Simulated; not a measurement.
# YCl6CeRb2, PBE: a self-consistent calculation at fixed positions

Program: an electronic-structure code (development build), plane waves with its own PAW datasets. The cell is a known structure type with other elements put in, at an estimated volume. It was generated, and needn't be a real material.

## Input

Lengths are in Å, energies in eV and positions fractional. Keys for the starting density, mixing and convergence are left out.

```yaml
crystal:
  lattice:
    - [0.0, 5.372823, 5.372823]
    - [5.372823, 0.0, 5.372823]
    - [5.372823, 5.372823, 0.0]
  atoms:
    - { symbol: "Y", position: [0.0, 0.0, 0.0] }
    - { symbol: Cl, position: [0.74954, 0.25046, 0.25046] }
    - { symbol: Cl, position: [0.25046, 0.74954, 0.25046] }
    - { symbol: Cl, position: [0.25046, 0.74954, 0.74954] }
    - { symbol: Cl, position: [0.74954, 0.25046, 0.74954] }
    - { symbol: Cl, position: [0.25046, 0.25046, 0.74954] }
    - { symbol: Cl, position: [0.74954, 0.74954, 0.25046] }
    - { symbol: Ce, position: [0.5, 0.5, 0.5] }
    - { symbol: Rb, position: [0.25, 0.25, 0.25] }
    - { symbol: Rb, position: [0.75, 0.75, 0.75] }
kpoints:
  mp_grid: { grid: [3, 3, 3], shift: [0.0, 0.0, 0.0] }
magnetization:
  spin_polarized: false
scf:
  occupations: { method: fermi_dirac }
  lower_state_search: "off"
hamiltonian:
  pseudopotentials: { kind: paw }
  xc: pbe
basis:
  ecutwfc: 420
```

## Result

- Free energy: -23454.5652 eV per cell, -2345.4565 eV per atom (its zero depends on the PAW datasets)
- Energy extrapolated to zero smearing: -23454.3288 eV per cell
- Valence electrons: 83
- k-points at the start of the run: 4
- Spin: not polarised

Electrons near each atom are the smooth valence density's integral over a sphere (radii in Å: Y 1.40, Cl 1.28, Ce 1.40, Rb 1.40). The spheres may overlap, only waves up to 11 Å⁻¹ are summed, and the values aren't ionic charges.

| Atom | Electrons |
|---|---|
| Y 1 | 8.97 |
| Cl 2 | 6.28 |
| Cl 3 | 6.28 |
| Cl 4 | 6.28 |
| Cl 5 | 6.28 |
| Cl 6 | 6.28 |
| Cl 7 | 6.28 |
| Ce 8 | 9.52 |
| Rb 9 | 7.42 |
| Rb 10 | 7.42 |

Long-wave Fourier components of the smooth valence density, as its integral over the cell times exp(-iG·r), in electrons:

| h k l | d, Å | Re | Im |
|---|---|---|---|
| 1 1 1 | 6.204 | -0.53 | 0.00 |
| 0 0 1 | 6.204 | -0.53 | 0.00 |
| 0 1 0 | 6.204 | -0.53 | 0.00 |
| 1 0 0 | 6.204 | -0.53 | 0.00 |
| 0 1 1 | 5.373 | 15.0 | 0.00 |
| 1 0 1 | 5.373 | 15.0 | 0.00 |
| 1 1 0 | 5.373 | 15.0 | 0.00 |
| 1 2 1 | 3.799 | 14.4 | 0.00 |
| 2 1 1 | 3.799 | 14.4 | 0.00 |
| 0 1 -1 | 3.799 | 14.4 | 0.00 |
| 1 0 -1 | 3.799 | 14.4 | 0.00 |
| 1 1 2 | 3.799 | 14.4 | 0.00 |
| 1 -1 0 | 3.799 | 14.4 | 0.00 |
| 0 1 2 | 3.240 | 0.48 | 0.00 |

This state isn't known to be the ground state.
